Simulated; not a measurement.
# Be4Co4, PBE: a self-consistent calculation at fixed positions

Program: an electronic-structure code (development build), plane waves with its own PAW datasets. The cell is disordered. It was generated, and needn't be a real material.

## Input

Lengths are in Å, energies in eV and positions fractional. Keys for the starting density, mixing and convergence are left out.

```yaml
crystal:
  lattice:
    - [4.359331, 0.918202, 0.147553]
    - [-0.130594, 4.168756, -0.928171]
    - [-0.42133, -0.061439, 3.929444]
  atoms:
    - { symbol: Be, position: [0.556433, 0.042437, 0.976652] }
    - { symbol: Be, position: [0.375549, 0.837651, 0.530083] }
    - { symbol: Be, position: [0.642286, 0.582892, 0.809456] }
    - { symbol: Be, position: [0.287556, 0.405635, 0.477284] }
    - { symbol: Co, position: [0.108341, 0.232218, 0.862496] }
    - { symbol: Co, position: [0.191876, 0.750845, 0.021368] }
    - { symbol: Co, position: [0.837857, 0.564602, 0.326527] }
    - { symbol: Co, position: [0.712122, 0.114288, 0.49412] }
kpoints:
  mp_grid: { grid: [4, 5, 5], shift: [0.0, 0.5, 0.0] }
magnetization:
  spin_polarized: false
scf:
  occupations: { method: fermi_dirac }
  lower_state_search: "off"
hamiltonian:
  pseudopotentials: { kind: paw }
  xc: pbe
basis:
  ecutwfc: 420
```

## Result

- Free energy: -20872.9941 eV per cell, -2609.1243 eV per atom (its zero depends on the PAW datasets)
- Energy extrapolated to zero smearing: -20872.8422 eV per cell
- Valence electrons: 76
- k-points at the start of the run: 51
- Spin: not polarised

Electrons near each atom are the smooth valence density's integral over a sphere (radii in Å: Be 1.31, Co 1.39). The spheres may overlap, only waves up to 11 Å⁻¹ are summed, and the values aren't ionic charges.

| Atom | Electrons |
|---|---|
| Be 1 | 2.71 |
| Be 2 | 3.00 |
| Be 3 | 2.89 |
| Be 4 | 2.77 |
| Co 5 | 17.32 |
| Co 6 | 17.16 |
| Co 7 | 17.16 |
| Co 8 | 17.34 |

Long-wave Fourier components of the smooth valence density, as its integral over the cell times exp(-iG·r), in electrons:

| h k l | d, Å | Re | Im |
|---|---|---|---|
| 1 0 0 | 4.394 | 17.8 | 3.13 |
| 0 1 0 | 4.112 | -0.96 | -3.08 |
| 0 0 1 | 3.846 | 1.81 | -2.97 |
| 1 1 0 | 3.259 | -0.08 | -2.74 |
| 0 1 -1 | 3.178 | -17.8 | -0.58 |
| 1 0 -1 | 2.951 | -3.32 | -32.9 |
| 1 0 1 | 2.840 | 24.0 | -31.3 |
| 1 -1 0 | 2.799 | -14.6 | -0.52 |
| 1 1 -1 | 2.779 | 2.50 | -12.0 |
| 0 1 1 | 2.544 | 11.2 | 19.1 |
| 1 -1 1 | 2.410 | -11.2 | 8.76 |
| 1 1 1 | 2.270 | 7.60 | -6.82 |
| 2 0 0 | 2.197 | -19.3 | -12.5 |
| 1 -1 -1 | 2.140 | 18.7 | -8.70 |

This state isn't known to be the ground state.
